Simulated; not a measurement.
# Ga4Au4Ca4, PBE: a self-consistent calculation at fixed positions

Program: an electronic-structure code (development build), plane waves with its own PAW datasets. The cell is strained, with displaced atoms. It was generated, and needn't be a real material.

## Input

Lengths are in Å, energies in eV and positions fractional. Keys for the starting density, mixing and convergence are left out.

```yaml
crystal:
  lattice:
    - [7.455298, 0.099263, -0.083366]
    - [0.061913, 4.449507, -0.087169]
    - [-0.08853, -0.14841, 7.756774]
  atoms:
    - { symbol: Ga, position: [0.186159, 0.288878, 0.123335] }
    - { symbol: Ga, position: [0.335186, 0.654521, 0.565967] }
    - { symbol: Ga, position: [0.678124, 0.260336, 0.411018] }
    - { symbol: Ga, position: [0.81747, 0.80416, 0.935478] }
    - { symbol: Au, position: [0.30639, 0.214057, 0.396847] }
    - { symbol: Au, position: [0.218795, 0.777089, 0.912006] }
    - { symbol: Au, position: [0.819195, 0.234523, 0.062177] }
    - { symbol: Au, position: [0.697978, 0.63468, 0.579766] }
    - { symbol: Ca, position: [0.018315, 0.229959, 0.699508] }
    - { symbol: Ca, position: [0.483918, 0.716464, 0.228077] }
    - { symbol: Ca, position: [0.475121, 0.219626, 0.765791] }
    - { symbol: Ca, position: [0.997086, 0.75135, 0.279526] }
kpoints:
  mp_grid: { grid: [3, 4, 3], shift: [0.5, 0.0, 0.5] }
magnetization:
  spin_polarized: false
scf:
  occupations: { method: fermi_dirac }
  lower_state_search: "off"
hamiltonian:
  pseudopotentials: { kind: paw }
  xc: pbe
basis:
  ecutwfc: 420
```

## Result

- Free energy: -75000.8996 eV per cell, -6250.0750 eV per atom (its zero depends on the PAW datasets)
- Energy extrapolated to zero smearing: -75000.8078 eV per cell
- Valence electrons: 168
- k-points at the start of the run: 19
- Spin: not polarised

Electrons near each atom are the smooth valence density's integral over a sphere (radii in Å: Ga 1.40, Au 1.40, Ca 1.40). The spheres may overlap, only waves up to 11 Å⁻¹ are summed, and the values aren't ionic charges.

| Atom | Electrons |
|---|---|
| Ga 1 | 12.27 |
| Ga 2 | 12.29 |
| Ga 3 | 12.60 |
| Ga 4 | 12.47 |
| Au 5 | 18.14 |
| Au 6 | 17.84 |
| Au 7 | 18.11 |
| Au 8 | 18.16 |
| Ca 9 | 8.43 |
| Ca 10 | 8.55 |
| Ca 11 | 8.52 |
| Ca 12 | 8.52 |

Long-wave Fourier components of the smooth valence density, as its integral over the cell times exp(-iG·r), in electrons:

| h k l | d, Å | Re | Im |
|---|---|---|---|
| 0 0 1 | 7.751 | -2.10 | -5.15 |
| 1 0 0 | 7.452 | -2.59 | -3.92 |
| 1 0 -1 | 5.431 | 32.6 | 2.38 |
| 1 0 1 | 5.314 | 26.0 | -0.26 |
| 0 1 0 | 4.446 | -7.57 | -5.65 |
| 0 1 -1 | 3.922 | 35.6 | 5.52 |
| 0 0 2 | 3.876 | 21.5 | 1.12 |
| 1 1 0 | 3.863 | 8.40 | -4.77 |
| 0 1 1 | 3.794 | -3.55 | 3.15 |
| 1 -1 0 | 3.774 | 6.73 | -1.68 |
| 2 0 0 | 3.726 | -42.3 | 9.22 |
| 1 1 -1 | 3.521 | 5.96 | 0.81 |
| 1 0 -2 | 3.469 | -11.8 | 16.7 |
| 1 -1 1 | 3.422 | -13.0 | 9.86 |

This state isn't known to be the ground state.
